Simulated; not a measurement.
# Rh3Cd3Y3, a composed functional: a self-consistent calculation at fixed positions

Program: an electronic-structure code (development build), plane waves with its own PAW datasets. The cell is a known structure type with other elements put in, then strained and with its atoms displaced. It was generated, and needn't be a real material.

## Input

Lengths are in Å, energies in eV and positions fractional. Keys for the starting density, mixing and convergence are left out.

```yaml
crystal:
  lattice:
    - [3.808468, 6.574696, 0.061235]
    - [-3.7841, 6.560627, 0.001192]
    - [0.029069, 0.017449, 3.698801]
  atoms:
    - { symbol: Rh, position: [0.0046, 0.000498, 0.447735] }
    - { symbol: Cd, position: [0.249538, 0.758161, 0.042858] }
    - { symbol: Cd, position: [0.756331, 0.022792, 0.010294] }
    - { symbol: Cd, position: [0.984834, 0.259831, 0.998905] }
    - { symbol: Rh, position: [0.332201, 0.33327, 0.023223] }
    - { symbol: Rh, position: [0.683496, 0.660799, 0.014044] }
    - { symbol: "Y", position: [0.573131, 0.425969, 0.484802] }
    - { symbol: "Y", position: [0.386759, 0.01992, 0.493158] }
    - { symbol: "Y", position: [0.010059, 0.599255, 0.509604] }
kpoints:
  mp_grid: { grid: [3, 3, 5], shift: [0.0, 0.0, 0.0] }
magnetization:
  spin_polarized: false
scf:
  occupations: { method: tetrahedron }
  lower_state_search: "off"
hamiltonian:
  pseudopotentials: { kind: paw }
  xc: { exchange: r2scan, correlation: pbesol }
basis:
  ecutwfc: 500
```

## Result

- Free energy: -55704.6712 eV per cell, -6189.4079 eV per atom (its zero depends on the PAW datasets)
- Valence electrons: 144
- k-points at the start of the run: 23
- Spin: not polarised

Electrons near each atom are the smooth valence density's integral over a sphere (radii in Å: Rh 1.40, Cd 1.40, Y 1.40). The spheres may overlap, only waves up to 11 Å⁻¹ are summed, and the values aren't ionic charges.

| Atom | Electrons |
|---|---|
| Rh 1 | 16.64 |
| Cd 2 | 19.08 |
| Cd 3 | 18.99 |
| Cd 4 | 19.00 |
| Rh 5 | 16.39 |
| Rh 6 | 16.29 |
| Y 7 | 8.89 |
| Y 8 | 8.86 |
| Y 9 | 8.89 |

Long-wave Fourier components of the smooth valence density, as its integral over the cell times exp(-iG·r), in electrons:

| h k l | d, Å | Re | Im |
|---|---|---|---|
| 1 0 0 | 6.583 | 14.5 | -0.52 |
| 1 1 0 | 6.567 | 15.6 | -0.39 |
| 0 1 0 | 6.563 | 10.8 | -2.83 |
| 2 1 0 | 3.799 | 15.3 | -16.3 |
| 1 -1 0 | 3.796 | 12.7 | 14.0 |
| 1 2 0 | 3.787 | 19.2 | 17.3 |
| 0 0 1 | 3.698 | 38.8 | -12.5 |
| 2 0 0 | 3.292 | -6.54 | 4.82 |
| 2 2 0 | 3.284 | -2.69 | 2.36 |
| 0 2 0 | 3.281 | -3.00 | -3.58 |
| 1 0 1 | 3.250 | -6.19 | 2.85 |
| 1 1 1 | 3.236 | -1.95 | -7.57 |
| 0 1 -1 | 3.234 | -7.47 | 0.75 |
| 0 1 1 | 3.210 | -2.15 | -6.18 |

This state isn't known to be the ground state.
